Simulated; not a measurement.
# H2S, a composed functional: a self-consistent calculation at fixed positions

Program: an electronic-structure code (development build), plane waves with its own PAW datasets. The cell matches entry 1539470 of the Crystallography Open Database, at 0.992 times its volume per atom.

## Input

Lengths are in Å, energies in eV and positions fractional. Keys for the starting density, mixing and convergence are left out.

```yaml
crystal:
  lattice:
    - [0.0, 2.890988, 2.890988]
    - [2.890988, 0.0, 2.890988]
    - [2.890988, 2.890988, 0.0]
  atoms:
    - { symbol: H, position: [0.25, 0.25, 0.25] }
    - { symbol: H, position: [0.75, 0.75, 0.75] }
    - { symbol: S, position: [0.0, 0.0, 0.0] }
kpoints:
  mp_grid: { grid: [5, 5, 5], shift: [0.0, 0.0, 0.0] }
magnetization:
  spin_polarized: false
scf:
  occupations: { method: gaussian, width: 0.013 }
  lower_state_search: "off"
hamiltonian:
  pseudopotentials: { kind: paw }
  xc: { exchange: { slater: 0.89, b88: 0.11 }, correlation: pbe }
basis:
  ecutwfc: 420
```

## Result

- Free energy: -884.5575 eV per cell, -294.8525 eV per atom (its zero depends on the PAW datasets)
- Energy extrapolated to zero smearing: -884.5569 eV per cell
- Valence electrons: 8
- k-points at the start of the run: 10
- Spin: not polarised

Electrons near each atom are the smooth valence density's integral over a sphere (radii in Å: H 0.66, S 1.32). The spheres may overlap, only waves up to 11 Å⁻¹ are summed, and the values aren't ionic charges.

| Atom | Electrons |
|---|---|
| H 1 | 0.33 |
| H 2 | 0.33 |
| S 3 | 4.77 |

Long-wave Fourier components of the smooth valence density, as its integral over the cell times exp(-iG·r), in electrons:

| h k l | d, Å | Re | Im |
|---|---|---|---|
| 1 1 1 | 3.338 | 2.91 | 0.00 |
| 0 1 0 | 3.338 | 2.91 | 0.00 |
| 1 0 0 | 3.338 | 2.91 | 0.00 |
| 0 0 1 | 3.338 | 2.91 | 0.00 |
| 0 1 1 | 2.891 | 1.40 | 0.00 |
| 1 0 1 | 2.891 | 1.40 | 0.00 |
| 1 1 0 | 2.891 | 1.40 | 0.00 |
| 1 2 1 | 2.044 | 1.31 | 0.00 |
| 2 1 1 | 2.044 | 1.31 | 0.00 |
| 0 1 -1 | 2.044 | 1.31 | 0.00 |
| 1 0 -1 | 2.044 | 1.31 | 0.00 |
| 1 1 2 | 2.044 | 1.31 | 0.00 |
| 1 -1 0 | 2.044 | 1.31 | 0.00 |
| 0 2 1 | 1.743 | 0.33 | 0.00 |

This state isn't known to be the ground state.
